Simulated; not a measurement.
# Sn2O8Ag2AsRb, r2SCAN: a self-consistent calculation at fixed positions

Program: an electronic-structure code (development build), plane waves with its own PAW datasets. The cell is a stack of two films. It was generated, and needn't be a real material.

## Input

Lengths are in Å, energies in eV and positions fractional. Keys for the starting density, mixing and convergence are left out.

```yaml
crystal:
  lattice:
    - [5.700577, 0.007486, -0.01233]
    - [2.083658, 5.301039, -0.006979]
    - [-0.016042, -0.003481, 7.422243]
  atoms:
    - { symbol: Sn, position: [0.928903, 0.215528, 0.098637] }
    - { symbol: Sn, position: [0.544346, 0.839127, 0.26903] }
    - { symbol: O, position: [0.233859, 0.914294, 0.10202] }
    - { symbol: O, position: [0.709337, 0.001918, 0.060354] }
    - { symbol: O, position: [0.61686, 0.529435, 0.102088] }
    - { symbol: O, position: [0.149344, 0.441565, 0.136528] }
    - { symbol: Ag, position: [0.122834, 0.843664, 0.920851] }
    - { symbol: Ag, position: [0.412142, 0.139436, 0.628837] }
    - { symbol: As, position: [0.056497, 0.789007, 0.47328] }
    - { symbol: Rb, position: [0.774215, 0.489747, 0.772737] }
    - { symbol: O, position: [0.215536, 0.604587, 0.654551] }
    - { symbol: O, position: [0.043286, 0.104362, 0.491256] }
    - { symbol: O, position: [0.744173, 0.806823, 0.453943] }
    - { symbol: O, position: [0.647547, 0.040679, 0.889957] }
kpoints:
  mp_grid: { grid: [4, 4, 3], shift: [0.0, 0.0, 0.5] }
magnetization:
  spin_polarized: false
scf:
  occupations: { method: fermi_dirac }
  lower_state_search: "off"
hamiltonian:
  pseudopotentials: { kind: paw }
  xc: r2scan
basis:
  ecutwfc: 500
```

## Result

- Free energy: -39957.9499 eV per cell, -2854.1393 eV per atom (its zero depends on the PAW datasets)
- Energy extrapolated to zero smearing: -39957.9204 eV per cell
- Valence electrons: 138
- k-points at the start of the run: 26
- Spin: not polarised

Electrons near each atom are the smooth valence density's integral over a sphere (radii in Å: Sn 1.40, O 0.95, Ag 1.40, As 1.40, Rb 1.40). The spheres may overlap, only waves up to 11 Å⁻¹ are summed, and the values aren't ionic charges.

| Atom | Electrons |
|---|---|
| Sn 1 | 12.75 |
| Sn 2 | 12.82 |
| O 3 | 6.17 |
| O 4 | 6.02 |
| O 5 | 5.69 |
| O 6 | 5.46 |
| Ag 7 | 19.21 |
| Ag 8 | 17.84 |
| As 9 | 15.44 |
| Rb 10 | 7.53 |
| O 11 | 5.70 |
| O 12 | 5.65 |
| O 13 | 5.97 |
| O 14 | 5.92 |

Long-wave Fourier components of the smooth valence density, as its integral over the cell times exp(-iG·r), in electrons:

| h k l | d, Å | Re | Im |
|---|---|---|---|
| 0 0 1 | 7.422 | 7.89 | -0.14 |
| 1 0 0 | 5.303 | 11.5 | -8.22 |
| 0 1 0 | 5.298 | 30.8 | 16.9 |
| 1 1 0 | 4.711 | 4.47 | 3.28 |
| 1 0 -1 | 4.322 | -3.60 | 9.40 |
| 0 1 -1 | 4.314 | -8.37 | -3.59 |
| 0 1 1 | 4.310 | 7.08 | -4.28 |
| 1 0 1 | 4.307 | 16.8 | 5.29 |
| 1 1 -1 | 3.985 | 37.8 | -13.5 |
| 1 1 1 | 3.970 | 5.25 | -12.1 |
| 0 0 2 | 3.711 | 20.4 | -18.5 |
| 1 -1 0 | 3.206 | -9.54 | -12.8 |
| 1 0 -2 | 3.046 | 33.5 | -15.6 |
| 0 1 -2 | 3.041 | 44.7 | -0.46 |

This state isn't known to be the ground state.
